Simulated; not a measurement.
# CH4, a composed functional: a self-consistent calculation at fixed positions

Program: an electronic-structure code (development build), plane waves with its own PAW datasets. The system is an isolated atom, molecule or cluster in a periodic box.

## Input

Lengths are in Å, energies in eV and positions fractional. Keys for the starting density, mixing and convergence are left out.

```yaml
crystal:
  lattice:
    - [10.542612, 0.0, 0.0]
    - [0.0, 10.564765, 0.0]
    - [0.0, 0.0, 10.582028]
  atoms:
    - { symbol: C, position: [0.484792493, 0.500157241, 0.499726949] }
    - { symbol: H, position: [0.507069025, 0.428347386, 0.427648581] }
    - { symbol: H, position: [0.429247436, 0.571652614, 0.445595227] }
    - { symbol: H, position: [0.570752564, 0.54695927, 0.534379105] }
    - { symbol: H, position: [0.432534948, 0.468290681, 0.572351419] }
kpoints:
  mp_grid: { grid: [1, 1, 1], shift: [0.0, 0.0, 0.0] }
magnetization:
  spin_polarized: false
scf:
  occupations: { method: fixed }
  lower_state_search: "off"
hamiltonian:
  pseudopotentials: { kind: paw }
  xc: { exchange: slater, correlation: lyp }
basis:
  ecutwfc: 420
```

## Result

- Free energy: -297.9721 eV per cell, -59.5944 eV per atom (its zero depends on the PAW datasets)
- Valence electrons: 8
- k-points at the start of the run: 1
- Spin: not polarised

Electrons near each atom are the smooth valence density's integral over a sphere (radii in Å: C 1.06, H 0.66). The spheres may overlap, only waves up to 11 Å⁻¹ are summed, and the values aren't ionic charges.

| Atom | Electrons |
|---|---|
| C 1 | 4.64 |
| H 2 | 0.83 |
| H 3 | 0.82 |
| H 4 | 0.84 |
| H 5 | 0.96 |

Long-wave Fourier components of the smooth valence density, as its integral over the cell times exp(-iG·r), in electrons:

| h k l | d, Å | Re | Im |
|---|---|---|---|
| 0 0 1 | 10.582 | -7.43 | -0.12 |
| 0 1 0 | 10.565 | -7.44 | 0.09 |
| 1 0 0 | 10.543 | -7.40 | -0.71 |
| 0 1 1 | 7.476 | 6.90 | -0.04 |
| 0 1 -1 | 7.476 | 6.93 | -0.18 |
| 1 0 1 | 7.469 | 6.84 | 0.78 |
| 1 0 -1 | 7.469 | 6.91 | 0.51 |
| 1 1 0 | 7.463 | 6.89 | 0.62 |
| 1 -1 0 | 7.463 | 6.88 | 0.71 |
| 1 1 1 | 6.099 | -6.37 | -0.71 |
| 1 1 -1 | 6.099 | -6.46 | -0.35 |
| 1 -1 1 | 6.099 | -6.41 | -0.65 |
| 1 -1 -1 | 6.099 | -6.40 | -0.68 |
| 0 0 2 | 5.291 | 5.95 | 0.19 |

This state isn't known to be the ground state.
